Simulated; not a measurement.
# S7Sc3, r2SCAN: a self-consistent calculation at fixed positions

Program: an electronic-structure code (development build), plane waves with its own PAW datasets. The system is an isolated atom, molecule or cluster in a periodic box.

## Input

Lengths are in Å, energies in eV and positions fractional. Keys for the starting density, mixing and convergence are left out.

```yaml
crystal:
  lattice:
    - [16.639558, 0.0, 0.0]
    - [0.0, 16.639558, 0.0]
    - [0.0, 0.0, 16.639558]
  atoms:
    - { symbol: S, position: [0.5, 0.5, 0.5] }
    - { symbol: Sc, position: [0.504531716, 0.495468284, 0.350810013] }
    - { symbol: Sc, position: [0.350810013, 0.495468284, 0.504531716] }
    - { symbol: Sc, position: [0.504531716, 0.649189987, 0.504531716] }
    - { symbol: S, position: [0.355341729, 0.5, 0.355341729] }
    - { symbol: S, position: [0.653721703, 0.653721703, 0.509063432] }
    - { symbol: S, position: [0.653721703, 0.490936568, 0.346278297] }
    - { symbol: S, position: [0.509063432, 0.653721703, 0.653721703] }
    - { symbol: S, position: [0.346278297, 0.346278297, 0.509063432] }
    - { symbol: S, position: [0.509063432, 0.346278297, 0.346278297] }
kpoints:
  mp_grid: { grid: [1, 1, 1], shift: [0.0, 0.0, 0.0] }
magnetization:
  spin_polarized: true
scf:
  occupations: { method: cold, width: 0.0487 }
hamiltonian:
  pseudopotentials: { kind: paw }
  xc: r2scan
basis:
  ecutwfc: 500
```

## Result

- Free energy: -12762.8912 eV per cell, -1276.2891 eV per atom (its zero depends on the PAW datasets)
- Energy extrapolated to zero smearing: -12762.8912 eV per cell
- Valence electrons: 75
- k-points at the start of the run: 1
- Spin: collinear
- Total spin moment of the cell: about 1.0 μB

Electrons near each atom are the smooth valence density's integral over a sphere (radii in Å: S 1.32, Sc 1.40). The spheres may overlap, only waves up to 11 Å⁻¹ are summed, and the values aren't ionic charges. The spin moments are the program's own, from other spheres that don't overlap.

| Atom | Electrons | Spin moment, μB |
|---|---|---|
| S 1 | 5.37 | 0.00 |
| Sc 2 | 9.59 | 0.02 |
| Sc 3 | 9.49 | 0.04 |
| Sc 4 | 9.51 | -0.07 |
| S 5 | 5.25 | -0.10 |
| S 6 | 4.97 | 0.67 |
| S 7 | 4.98 | 0.64 |
| S 8 | 5.01 | 0.54 |
| S 9 | 4.99 | -0.58 |
| S 10 | 4.97 | -0.47 |

Long-wave Fourier components of the smooth valence density, as its integral over the cell times exp(-iG·r), in electrons:

| h k l | d, Å | Re | Im |
|---|---|---|---|
| 0 0 1 | 16.640 | -58.7 | -16.8 |
| 0 1 0 | 16.640 | -58.6 | 7.21 |
| 1 0 0 | 16.640 | -58.8 | -6.74 |
| 0 1 1 | 11.766 | 36.5 | 9.50 |
| 0 1 -1 | 11.766 | 54.1 | -24.2 |
| 1 0 1 | 11.766 | 45.9 | 20.0 |
| 1 0 -1 | 11.766 | 44.7 | -5.50 |
| 1 1 0 | 11.766 | 37.1 | -0.31 |
| 1 -1 0 | 11.766 | 53.6 | 14.5 |
| 1 1 1 | 9.607 | -18.7 | -14.0 |
| 1 1 -1 | 9.607 | -34.5 | 14.0 |
| 1 -1 1 | 9.607 | -51.8 | -26.6 |
| 1 -1 -1 | 9.607 | -33.9 | -3.24 |
| 0 0 2 | 8.320 | 25.7 | 17.5 |

This state isn't known to be the ground state.
